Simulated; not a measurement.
# Nd8In6, PBE: a self-consistent calculation at fixed positions

Program: an electronic-structure code (development build), plane waves with its own PAW datasets. The cell is a known structure type with other elements put in, then strained and with its atoms displaced. It was generated, and needn't be a real material.

## Input

Lengths are in Å, energies in eV and positions fractional. Keys for the starting density, mixing and convergence are left out.

```yaml
crystal:
  lattice:
    - [-4.675352, 4.686183, 4.677158]
    - [4.694605, -4.672242, 4.682471]
    - [4.694422, 4.691312, -4.663218]
  atoms:
    - { symbol: Nd, position: [0.171546, 0.164971, 0.152478] }
    - { symbol: Nd, position: [0.854836, 0.529677, 0.009715] }
    - { symbol: Nd, position: [0.520345, 0.992305, 0.383828] }
    - { symbol: Nd, position: [0.008137, 0.869327, 0.52413] }
    - { symbol: Nd, position: [0.386335, 0.51398, 0.016408] }
    - { symbol: Nd, position: [0.646454, 0.639779, 0.636434] }
    - { symbol: Nd, position: [0.994797, 0.334805, 0.446459] }
    - { symbol: Nd, position: [0.497422, 0.013697, 0.873123] }
    - { symbol: In, position: [0.212155, 0.583781, 0.355156] }
    - { symbol: In, position: [0.342682, 0.258887, 0.645082] }
    - { symbol: In, position: [0.742712, 0.87521, 0.081449] }
    - { symbol: In, position: [0.145437, 0.747647, 0.877439] }
    - { symbol: In, position: [0.641333, 0.394546, 0.295337] }
    - { symbol: In, position: [0.858574, 0.099569, 0.761771] }
kpoints:
  mp_grid: { grid: [3, 3, 3], shift: [0.0, 0.0, 0.5] }
magnetization:
  spin_polarized: false
scf:
  occupations: { method: fermi_dirac }
  lower_state_search: "off"
hamiltonian:
  pseudopotentials: { kind: paw }
  xc: pbe
basis:
  ecutwfc: 420
```

## Result

- Free energy: -92224.1116 eV per cell, -6587.4365 eV per atom (its zero depends on the PAW datasets)
- Energy extrapolated to zero smearing: -92221.7370 eV per cell
- Valence electrons: 190
- k-points at the start of the run: 14
- Spin: not polarised

Electrons near each atom are the smooth valence density's integral over a sphere (radii in Å: Nd 1.40, In 1.40). The spheres may overlap, only waves up to 11 Å⁻¹ are summed, and the values aren't ionic charges.

| Atom | Electrons |
|---|---|
| Nd 1 | 11.58 |
| Nd 2 | 11.53 |
| Nd 3 | 11.50 |
| Nd 4 | 11.56 |
| Nd 5 | 11.57 |
| Nd 6 | 11.60 |
| Nd 7 | 11.64 |
| Nd 8 | 11.57 |
| In 9 | 11.71 |
| In 10 | 11.67 |
| In 11 | 11.67 |
| In 12 | 11.59 |
| In 13 | 11.70 |
| In 14 | 11.63 |

Long-wave Fourier components of the smooth valence density, as its integral over the cell times exp(-iG·r), in electrons:

| h k l | d, Å | Re | Im |
|---|---|---|---|
| 0 0 1 | 6.648 | 1.03 | -1.35 |
| 0 1 0 | 6.642 | -1.68 | 0.27 |
| 1 0 0 | 6.634 | -0.26 | 1.11 |
| 1 -1 0 | 6.622 | 5.73 | 2.95 |
| 1 0 -1 | 6.615 | -2.65 | 2.90 |
| 0 1 -1 | 6.615 | 7.98 | -4.60 |
| 1 -1 -1 | 4.694 | -4.18 | -4.68 |
| 1 -1 1 | 4.689 | 3.53 | 5.42 |
| 1 1 -1 | 4.680 | 3.67 | -1.43 |
| 0 1 1 | 3.843 | -5.02 | 23.5 |
| 1 0 1 | 3.840 | -6.18 | 4.06 |
| 1 1 0 | 3.836 | -7.19 | 10.0 |
| 1 -2 0 | 3.828 | -8.17 | 15.2 |
| 1 0 -2 | 3.828 | 2.46 | -0.20 |

This state isn't known to be the ground state.
